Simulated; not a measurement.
# Ni4CeS, PBE: a self-consistent calculation at fixed positions

Program: an electronic-structure code (development build), plane waves with its own PAW datasets. The cell is a known structure type with other elements put in, then strained and with its atoms displaced. It was generated, and needn't be a real material.

## Input

Lengths are in Å, energies in eV and positions fractional. Keys for the starting density, mixing and convergence are left out.

```yaml
crystal:
  lattice:
    - [0.008891, 3.433942, 3.538198]
    - [3.477846, 0.037691, 3.509399]
    - [3.547342, 3.474638, -0.031805]
  atoms:
    - { symbol: Ni, position: [0.649467, 0.649162, 0.591266] }
    - { symbol: Ni, position: [0.103375, 0.583753, 0.631254] }
    - { symbol: Ni, position: [0.635933, 0.600777, 0.090995] }
    - { symbol: Ni, position: [0.620828, 0.1123, 0.659934] }
    - { symbol: Ce, position: [0.311254, 0.231831, 0.244006] }
    - { symbol: S, position: [0.047882, 0.968912, 0.015345] }
kpoints:
  mp_grid: { grid: [5, 5, 5], shift: [0.0, 0.0, 0.0] }
magnetization:
  spin_polarized: false
scf:
  occupations: { method: fermi_dirac }
  lower_state_search: "off"
hamiltonian:
  pseudopotentials: { kind: paw }
  xc: pbe
basis:
  ecutwfc: 420
```

## Result

- Free energy: -30837.6239 eV per cell, -5139.6040 eV per atom (its zero depends on the PAW datasets)
- Energy extrapolated to zero smearing: -30837.4808 eV per cell
- Valence electrons: 90
- k-points at the start of the run: 63
- Spin: not polarised

Electrons near each atom are the smooth valence density's integral over a sphere (radii in Å: Ni 1.38, Ce 1.40, S 1.32). The spheres may overlap, only waves up to 11 Å⁻¹ are summed, and the values aren't ionic charges.

| Atom | Electrons |
|---|---|
| Ni 1 | 17.92 |
| Ni 2 | 17.88 |
| Ni 3 | 17.86 |
| Ni 4 | 17.82 |
| Ce 5 | 9.58 |
| S 6 | 5.25 |

Long-wave Fourier components of the smooth valence density, as its integral over the cell times exp(-iG·r), in electrons:

| h k l | d, Å | Re | Im |
|---|---|---|---|
| 0 0 1 | 4.089 | -14.6 | 16.9 |
| 1 1 1 | 4.040 | -8.44 | -21.2 |
| 1 0 0 | 4.024 | -17.0 | 17.7 |
| 0 1 0 | 3.982 | -18.4 | 13.0 |
| 1 1 0 | 3.539 | -12.7 | 0.78 |
| 0 1 1 | 3.507 | -1.62 | -1.28 |
| 1 0 1 | 3.435 | -7.77 | 0.77 |
| 1 0 -1 | 2.513 | 4.16 | -1.79 |
| 1 1 2 | 2.482 | 4.99 | -8.72 |
| 1 2 1 | 2.470 | 1.57 | 15.4 |
| 0 1 -1 | 2.466 | 3.88 | -2.86 |
| 2 1 1 | 2.464 | 5.40 | -3.61 |
| 1 -1 0 | 2.427 | 3.80 | -2.71 |
| 1 1 -1 | 2.142 | 24.6 | -8.64 |

This state isn't known to be the ground state.
